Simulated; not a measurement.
# SnSe4Cu2Zn, PBE: a self-consistent calculation at fixed positions

Program: an electronic-structure code (development build), plane waves with its own PAW datasets. The cell is strained, with displaced atoms. It was generated, and needn't be a real material.

## Input

Lengths are in Å, energies in eV and positions fractional. Keys for the starting density, mixing and convergence are left out.

```yaml
crystal:
  lattice:
    - [-0.00285, 5.789972, -0.049959]
    - [5.842116, -0.00285, -0.133366]
    - [3.052547, 2.94335, -6.010152]
  atoms:
    - { symbol: Sn, position: [0.530598, 0.474404, 0.98794] }
    - { symbol: Se, position: [0.63152, 0.619491, 0.277607] }
    - { symbol: Se, position: [0.368376, 0.920922, 0.734143] }
    - { symbol: Se, position: [0.115574, 0.080584, 0.258076] }
    - { symbol: Se, position: [0.880066, 0.373128, 0.750855] }
    - { symbol: Cu, position: [0.765242, 0.27202, 0.480571] }
    - { symbol: Cu, position: [0.242218, 0.697179, 0.504367] }
    - { symbol: Zn, position: [0.009279, 0.00772, 0.012247] }
kpoints:
  mp_grid: { grid: [4, 4, 3], shift: [0.0, 0.5, 0.5] }
magnetization:
  spin_polarized: false
scf:
  occupations: { method: fermi_dirac }
  lower_state_search: "off"
hamiltonian:
  pseudopotentials: { kind: paw }
  xc: pbe
basis:
  ecutwfc: 420
```

## Result

- Free energy: -44471.9006 eV per cell, -5558.9876 eV per atom (its zero depends on the PAW datasets)
- Energy extrapolated to zero smearing: -44471.8774 eV per cell
- Valence electrons: 128
- k-points at the start of the run: 24
- Spin: not polarised

Electrons near each atom are the smooth valence density's integral over a sphere (radii in Å: Sn 1.40, Se 1.40, Cu 1.40, Zn 1.40). The spheres may overlap, only waves up to 11 Å⁻¹ are summed, and the values aren't ionic charges.

| Atom | Electrons |
|---|---|
| Sn 1 | 12.21 |
| Se 2 | 15.07 |
| Se 3 | 14.95 |
| Se 4 | 15.08 |
| Se 5 | 15.27 |
| Cu 6 | 18.48 |
| Cu 7 | 18.51 |
| Zn 8 | 11.33 |

Long-wave Fourier components of the smooth valence density, as its integral over the cell times exp(-iG·r), in electrons:

| h k l | d, Å | Re | Im |
|---|---|---|---|
| 0 0 1 | 5.913 | -17.1 | -1.43 |
| 0 1 1 | 5.331 | 10.7 | -4.80 |
| 1 0 1 | 5.235 | 2.88 | -0.70 |
| 1 0 0 | 5.165 | 3.52 | 1.70 |
| 0 1 0 | 5.143 | -4.11 | -3.58 |
| 1 -1 0 | 4.114 | -12.6 | -7.07 |
| 1 1 1 | 4.107 | -11.5 | -8.71 |
| 1 1 2 | 3.445 | 49.8 | 50.0 |
| 1 -1 -1 | 3.409 | 45.7 | 38.3 |
| 1 -1 1 | 3.346 | 45.2 | -50.0 |
| 0 1 2 | 3.338 | -7.11 | -7.91 |
| 1 1 0 | 3.306 | 47.0 | -44.2 |
| 1 0 2 | 3.285 | -8.27 | -1.76 |
| 1 0 -1 | 3.233 | -3.38 | 2.83 |

This state isn't known to be the ground state.
